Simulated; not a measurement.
# Au4Mg4Pr4, a composed functional +U: a self-consistent calculation at fixed positions

Program: an electronic-structure code (development build), plane waves with its own PAW datasets. The cell is a known structure type with other elements put in, then strained and with its atoms displaced. It was generated, and needn't be a real material.

## Input

Lengths are in Å, energies in eV and positions fractional. Keys for the starting density, mixing and convergence are left out.

```yaml
crystal:
  lattice:
    - [7.882357, -0.153439, 0.214287]
    - [-0.088451, 4.308241, -0.01898]
    - [0.258191, -0.039672, 8.792064]
  atoms:
    - { symbol: Au, position: [0.248653, 0.260957, 0.372194] }
    - { symbol: Au, position: [0.247497, 0.738311, 0.869149] }
    - { symbol: Au, position: [0.743829, 0.243965, 0.127834] }
    - { symbol: Au, position: [0.750737, 0.758111, 0.623352] }
    - { symbol: Mg, position: [0.131322, 0.23497, 0.060886] }
    - { symbol: Mg, position: [0.366074, 0.752794, 0.553563] }
    - { symbol: Mg, position: [0.639392, 0.231774, 0.443071] }
    - { symbol: Mg, position: [0.855988, 0.740551, 0.939957] }
    - { symbol: Pr, position: [0.042545, 0.260393, 0.66844] }
    - { symbol: Pr, position: [0.465264, 0.757479, 0.180537] }
    - { symbol: Pr, position: [0.535888, 0.220831, 0.821668] }
    - { symbol: Pr, position: [0.961231, 0.745198, 0.317158] }
kpoints:
  mp_grid: { grid: [3, 4, 2], shift: [0.5, 0.0, 0.5] }
magnetization:
  spin_polarized: false
scf:
  occupations: { method: fermi_dirac }
hamiltonian:
  pseudopotentials: { kind: paw }
  xc: { exchange: { b88: 0.48, slater: 0.52 }, correlation: lda }
  hubbard: { projectors: atomic, sites: [{ species: Pr, l: f, u_eff: 2.48 }] }
basis:
  ecutwfc: 420
```

## Result

- Free energy: -87476.9938 eV per cell, -7289.7495 eV per atom (its zero depends on the PAW datasets)
- Energy extrapolated to zero smearing: -87476.8010 eV per cell
- Valence electrons: 168
- k-points at the start of the run: 12
- Spin: not polarised

Electrons near each atom are the smooth valence density's integral over a sphere (radii in Å: Au 1.40, Mg 1.40, Pr 1.40). The spheres may overlap, only waves up to 11 Å⁻¹ are summed, and the values aren't ionic charges.

| Atom | Electrons |
|---|---|
| Au 1 | 17.94 |
| Au 2 | 17.91 |
| Au 3 | 17.94 |
| Au 4 | 17.93 |
| Mg 5 | 8.96 |
| Mg 6 | 8.98 |
| Mg 7 | 8.99 |
| Mg 8 | 8.96 |
| Pr 9 | 10.39 |
| Pr 10 | 10.40 |
| Pr 11 | 10.39 |
| Pr 12 | 10.39 |

Eigenvalues of the Hubbard occupation matrices (for one spin):

- Pr 9 4f: 0.01 0.01 0.01 0.03 0.04 0.04 0.99
- Pr 10 4f: 0.01 0.01 0.02 0.03 0.03 0.04 0.99
- Pr 11 4f: 0.01 0.01 0.02 0.03 0.03 0.04 0.99
- Pr 12 4f: 0.01 0.01 0.01 0.03 0.04 0.04 0.99

Long-wave Fourier components of the smooth valence density, as its integral over the cell times exp(-iG·r), in electrons:

| h k l | d, Å | Re | Im |
|---|---|---|---|
| 0 0 1 | 8.782 | -1.31 | -0.90 |
| 1 0 0 | 7.868 | -0.45 | 0.51 |
| 1 0 1 | 6.031 | 4.53 | 0.60 |
| 1 0 -1 | 5.703 | 3.43 | 0.52 |
| 0 0 2 | 4.391 | 2.18 | -0.60 |
| 0 1 0 | 4.306 | 1.69 | 0.22 |
| 2 0 0 | 3.934 | -34.7 | -2.21 |
| 1 0 2 | 3.929 | 35.4 | 1.02 |
| 0 1 -1 | 3.877 | 25.0 | -0.05 |
| 0 1 1 | 3.855 | -24.7 | 0.02 |
| 1 -1 0 | 3.842 | -2.31 | 3.30 |
| 1 0 -2 | 3.746 | -34.1 | 1.89 |
| 1 1 0 | 3.716 | -3.31 | 3.11 |
| 2 0 1 | 3.668 | 0.48 | -1.60 |

This state isn't known to be the ground state.
